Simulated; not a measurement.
# Ca2Ag2F2, Hartree-Fock: a self-consistent calculation at fixed positions

Program: an electronic-structure code (development build), plane waves with its own PAW datasets. The cell is a known structure type with other elements put in, at an estimated volume. It was generated, and needn't be a real material.

## Input

Lengths are in Å, energies in eV and positions fractional. Keys for the starting density, mixing and convergence are left out.

```yaml
crystal:
  lattice:
    - [3.708908, 0.0, 0.0]
    - [0.0, 3.708908, 0.0]
    - [0.0, 0.0, 6.493923]
  atoms:
    - { symbol: Ca, position: [0.25, 0.25, 0.1962] }
    - { symbol: Ca, position: [0.75, 0.75, 0.8038] }
    - { symbol: Ag, position: [0.25, 0.25, 0.6432] }
    - { symbol: Ag, position: [0.75, 0.75, 0.3568] }
    - { symbol: F, position: [0.75, 0.25, 0.0] }
    - { symbol: F, position: [0.25, 0.75, 0.0] }
kpoints:
  mp_grid: { grid: [3, 3, 2], shift: [0, 0, 0] }
magnetization:
  spin_polarized: false
scf:
  occupations: { method: fermi_dirac, width: 0.0267 }
hamiltonian:
  pseudopotentials: { kind: paw }
  xc: hf
total_charge: 1
basis:
  ecutwfc: 420
```

## Result

The hybrid ran on the mesh above. Its free energy and density were then corrected to a 5×5×3 mesh, by adding the change that a PBE run showed between the two meshes.

- Free energy: -20281.4432 eV per cell, -3380.2405 eV per atom (its zero depends on the PAW datasets)
- Valence electrons: 71
- k-points at the start of the run: 6
- Spin: not polarised

Electrons near each atom are the smooth valence density's integral over a sphere (radii in Å: Ca 1.40, Ag 1.40, F 0.96). The spheres may overlap, only waves up to 11 Å⁻¹ are summed, and the values aren't ionic charges.

| Atom | Electrons |
|---|---|
| Ca 1 | 8.55 |
| Ca 2 | 8.55 |
| Ag 3 | 18.09 |
| Ag 4 | 18.09 |
| F 5 | 6.89 |
| F 6 | 6.89 |

Long-wave Fourier components of the smooth valence density, as its integral over the cell times exp(-iG·r), in electrons:

| h k l | d, Å | Re | Im |
|---|---|---|---|
| 0 0 1 | 6.494 | -2.58 | 0.00 |
| 0 0 2 | 3.247 | -3.48 | 0.00 |
| 0 1 1 | 3.221 | 9.69 | 0.00 |
| 0 1 -1 | 3.221 | -9.69 | 0.00 |
| 1 0 1 | 3.221 | 9.69 | 0.00 |
| 1 0 -1 | 3.221 | -9.69 | 0.00 |
| 1 1 0 | 2.623 | -22.4 | 0.00 |
| 1 -1 0 | 2.623 | 22.4 | 0.00 |
| 0 1 2 | 2.443 | -26.7 | 0.00 |
| 0 1 -2 | 2.443 | 26.7 | 0.00 |
| 1 0 2 | 2.443 | -26.7 | 0.00 |
| 1 0 -2 | 2.443 | 26.7 | 0.00 |
| 1 1 1 | 2.432 | 19.9 | 0.00 |
| 1 1 -1 | 2.432 | 19.9 | 0.00 |

This state isn't known to be the ground state.
